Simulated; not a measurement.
# Ni3Pr, a composed functional: a self-consistent calculation at fixed positions

Program: an electronic-structure code (development build), plane waves with its own PAW datasets. The cell is a known structure type with other elements put in, at an estimated volume. It was generated, and needn't be a real material.

## Input

Lengths are in Å, energies in eV and positions fractional. Keys for the starting density, mixing and convergence are left out.

```yaml
crystal:
  lattice:
    - [0.0, 3.44430637, 3.44430637]
    - [3.44430637, 0.0, 3.44430637]
    - [3.44430637, 3.44430637, 0.0]
  atoms:
    - { symbol: Ni, position: [0.5, 0.5, 0.5] }
    - { symbol: Ni, position: [0.25, 0.25, 0.25] }
    - { symbol: Ni, position: [0.75, 0.75, 0.75] }
    - { symbol: Pr, position: [0.0, 0.0, 0.0] }
kpoints:
  mp_grid: { grid: [5, 5, 5], shift: [0.0, 0.0, 0.0] }
magnetization:
  spin_polarized: false
scf:
  occupations: { method: cold, width: 0.0101 }
  lower_state_search: "off"
hamiltonian:
  pseudopotentials: { kind: paw }
  xc: { exchange: { rpw86: 0.44, b88: 0.56 }, correlation: pbe }
basis:
  ecutwfc: 420
```

## Result

- Free energy: -24542.3027 eV per cell, -6135.5757 eV per atom (its zero depends on the PAW datasets)
- Energy extrapolated to zero smearing: -24542.3029 eV per cell
- Valence electrons: 67
- k-points at the start of the run: 10
- Spin: not polarised

Electrons near each atom are the smooth valence density's integral over a sphere (radii in Å: Ni 1.38, Pr 1.40). The spheres may overlap, only waves up to 11 Å⁻¹ are summed, and the values aren't ionic charges.

| Atom | Electrons |
|---|---|
| Ni 1 | 17.09 |
| Ni 2 | 17.23 |
| Ni 3 | 17.23 |
| Pr 4 | 10.35 |

Long-wave Fourier components of the smooth valence density, as its integral over the cell times exp(-iG·r), in electrons:

| h k l | d, Å | Re | Im |
|---|---|---|---|
| 0 0 1 | 3.977 | -7.51 | 0.00 |
| 0 1 0 | 3.977 | -7.51 | 0.00 |
| 1 0 0 | 3.977 | -7.51 | 0.00 |
| 1 1 1 | 3.977 | -7.51 | 0.00 |
| 0 1 1 | 3.444 | -7.85 | 0.00 |
| 1 0 1 | 3.444 | -7.85 | 0.00 |
| 1 1 0 | 3.444 | -7.85 | 0.00 |
| 1 2 1 | 2.436 | 40.2 | 0.00 |
| 2 1 1 | 2.436 | 40.2 | 0.00 |
| 0 1 -1 | 2.436 | 40.2 | 0.00 |
| 1 0 -1 | 2.436 | 40.2 | 0.00 |
| 1 1 2 | 2.436 | 40.2 | 0.00 |
| 1 -1 0 | 2.436 | 40.2 | 0.00 |
| 0 1 2 | 2.077 | -8.13 | 0.00 |

This state isn't known to be the ground state.
